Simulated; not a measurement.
# Cl8NbLi6, a composed functional: a self-consistent calculation at fixed positions

Program: an electronic-structure code (development build), plane waves with its own PAW datasets. The cell is a known structure type with other elements put in, at an estimated volume. It was generated, and needn't be a real material.

## Input

Lengths are in Å, energies in eV and positions fractional. Keys for the starting density, mixing and convergence are left out.

```yaml
crystal:
  lattice:
    - [0.0, 5.190389, 5.190389]
    - [5.190389, 0.0, 5.190389]
    - [5.190389, 5.190389, 0.0]
  atoms:
    - { symbol: Cl, position: [0.25, 0.25, 0.25] }
    - { symbol: Cl, position: [0.75, 0.75, 0.75] }
    - { symbol: Nb, position: [0.0, 0.0, 0.0] }
    - { symbol: Li, position: [0.5, 0.0, 0.0] }
    - { symbol: Li, position: [0.5, 0.0, 0.5] }
    - { symbol: Li, position: [0.0, 0.5, 0.5] }
    - { symbol: Li, position: [0.0, 0.5, 0.0] }
    - { symbol: Li, position: [0.5, 0.5, 0.0] }
    - { symbol: Li, position: [0.0, 0.0, 0.5] }
    - { symbol: Cl, position: [0.755, 0.245, 0.245] }
    - { symbol: Cl, position: [0.245, 0.755, 0.245] }
    - { symbol: Cl, position: [0.245, 0.755, 0.755] }
    - { symbol: Cl, position: [0.755, 0.245, 0.755] }
    - { symbol: Cl, position: [0.245, 0.245, 0.755] }
    - { symbol: Cl, position: [0.755, 0.755, 0.245] }
kpoints:
  mp_grid: { grid: [3, 3, 3], shift: [0.0, 0.0, 0.0] }
magnetization:
  spin_polarized: false
scf:
  occupations: { method: fermi_dirac, width: 0.0827 }
  lower_state_search: "off"
hamiltonian:
  pseudopotentials: { kind: paw }
  xc:
    exchange: { pbe: { weight: 1.0, kappa: 0.96, mu: 0.1715 } }
    correlation: pbesol
total_charge: -1
basis:
  ecutwfc: 420
```

## Result

- Free energy: -14352.9303 eV per cell, -956.8620 eV per atom (its zero depends on the PAW datasets)
- Energy extrapolated to zero smearing: -14352.8089 eV per cell
- Valence electrons: 88
- k-points at the start of the run: 4
- Spin: not polarised

Electrons near each atom are the smooth valence density's integral over a sphere (radii in Å: Cl 1.28, Nb 1.40, Li 1.40). The spheres may overlap, only waves up to 11 Å⁻¹ are summed, and the values aren't ionic charges.

| Atom | Electrons |
|---|---|
| Cl 1 | 6.27 |
| Cl 2 | 6.27 |
| Nb 3 | 11.54 |
| Li 4 | 2.60 |
| Li 5 | 2.60 |
| Li 6 | 2.60 |
| Li 7 | 2.60 |
| Li 8 | 2.60 |
| Li 9 | 2.60 |
| Cl 10 | 6.30 |
| Cl 11 | 6.30 |
| Cl 12 | 6.30 |
| Cl 13 | 6.30 |
| Cl 14 | 6.30 |
| Cl 15 | 6.30 |

Long-wave Fourier components of the smooth valence density, as its integral over the cell times exp(-iG·r), in electrons:

| h k l | d, Å | Re | Im |
|---|---|---|---|
| 0 1 0 | 5.993 | 12.0 | 0.00 |
| 1 0 0 | 5.993 | 12.0 | 0.00 |
| 0 0 1 | 5.993 | 12.0 | 0.00 |
| 1 1 1 | 5.993 | 12.0 | 0.00 |
| 0 1 1 | 5.190 | 5.76 | 0.00 |
| 1 0 1 | 5.190 | 5.76 | 0.00 |
| 1 1 0 | 5.190 | 5.76 | 0.00 |
| 1 -1 0 | 3.670 | 4.42 | 0.00 |
| 0 1 -1 | 3.670 | 4.42 | 0.00 |
| 1 0 -1 | 3.670 | 4.42 | 0.00 |
| 1 2 1 | 3.670 | 4.42 | 0.00 |
| 2 1 1 | 3.670 | 4.42 | 0.00 |
| 1 1 2 | 3.670 | 4.42 | 0.00 |
| 0 2 1 | 3.130 | 6.98 | 0.00 |

This state isn't known to be the ground state.
